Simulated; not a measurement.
# Hg2Se8In4, a composed functional: a self-consistent calculation at fixed positions

Program: an electronic-structure code (development build), plane waves with its own PAW datasets. The cell is a crystal's, with a point defect. It was generated, and needn't be a real material.

## Input

Lengths are in Å, energies in eV and positions fractional. Keys for the starting density, mixing and convergence are left out.

```yaml
crystal:
  lattice:
    - [-0.008685, 5.848308, 5.642989]
    - [5.752788, 0.118806, 5.515497]
    - [5.931137, 5.899166, -0.059543]
  atoms:
    - { symbol: Hg, position: [0.998019, 0.989512, 0.986825] }
    - { symbol: Se, position: [0.25953, 0.239151, 0.253322] }
    - { symbol: In, position: [0.63794, 0.642274, 0.615362] }
    - { symbol: In, position: [0.134513, 0.621769, 0.633369] }
    - { symbol: In, position: [0.639849, 0.625758, 0.107368] }
    - { symbol: In, position: [0.63362, 0.106627, 0.614135] }
    - { symbol: Se, position: [0.386064, 0.351326, 0.415304] }
    - { symbol: Se, position: [0.403357, 0.867227, 0.855587] }
    - { symbol: Se, position: [0.388193, 0.392266, 0.82528] }
    - { symbol: Se, position: [0.856206, 0.417833, 0.880311] }
    - { symbol: Se, position: [0.837417, 0.4042, 0.401163] }
    - { symbol: Se, position: [0.85107, 0.889979, 0.838663] }
    - { symbol: Hg, position: [0.361106, 0.851028, 0.391667] }
    - { symbol: Se, position: [0.867991, 0.87683, 0.393803] }
kpoints:
  mp_grid: { grid: [3, 3, 3], shift: [0.0, 0.0, 0.5] }
magnetization:
  spin_polarized: false
scf:
  occupations: { method: fermi_dirac }
  lower_state_search: "off"
hamiltonian:
  pseudopotentials: { kind: paw }
  xc:
    exchange: { pbe: { weight: 1.0, kappa: 0.979, mu: 0.2299 } }
    correlation: lyp
basis:
  ecutwfc: 420
```

## Result

- Free energy: -93881.3326 eV per cell, -6705.8095 eV per atom (its zero depends on the PAW datasets)
- Energy extrapolated to zero smearing: -93881.2420 eV per cell
- Valence electrons: 220
- k-points at the start of the run: 14
- Spin: not polarised

Electrons near each atom are the smooth valence density's integral over a sphere (radii in Å: Hg 1.40, Se 1.40, In 1.40). The spheres may overlap, only waves up to 11 Å⁻¹ are summed, and the values aren't ionic charges.

| Atom | Electrons |
|---|---|
| Hg 1 | 18.53 |
| Se 2 | 14.81 |
| In 3 | 11.47 |
| In 4 | 11.52 |
| In 5 | 11.43 |
| In 6 | 11.54 |
| Se 7 | 14.97 |
| Se 8 | 15.06 |
| Se 9 | 14.96 |
| Se 10 | 15.07 |
| Se 11 | 14.95 |
| Se 12 | 15.11 |
| Hg 13 | 18.73 |
| Se 14 | 15.07 |

Long-wave Fourier components of the smooth valence density, as the integral over the cell of the density times exp(-iG·r), in electrons:

| h k l | d, Å | Re | Im |
|---|---|---|---|
| 0 0 1 | 6.752 | -14.1 | 13.9 |
| 1 0 0 | 6.679 | -8.06 | 8.33 |
| 1 1 1 | 6.659 | -8.05 | -7.22 |
| 0 1 0 | 6.481 | 1.78 | 12.6 |
| 0 1 1 | 5.842 | -1.37 | -1.67 |
| 1 0 1 | 5.812 | 4.86 | 4.51 |
| 1 1 0 | 5.606 | 0.96 | -1.14 |
| 1 1 2 | 4.182 | 33.5 | -4.92 |
| 1 0 -1 | 4.113 | 32.4 | 5.80 |
| 1 -1 0 | 4.061 | 27.1 | -5.47 |
| 2 1 1 | 4.061 | 31.7 | 5.95 |
| 0 1 -1 | 4.010 | 25.4 | 3.28 |
| 1 2 1 | 3.980 | 26.9 | -1.63 |
| 0 1 2 | 3.565 | 14.1 | 21.7 |

This state isn't known to be the ground state.
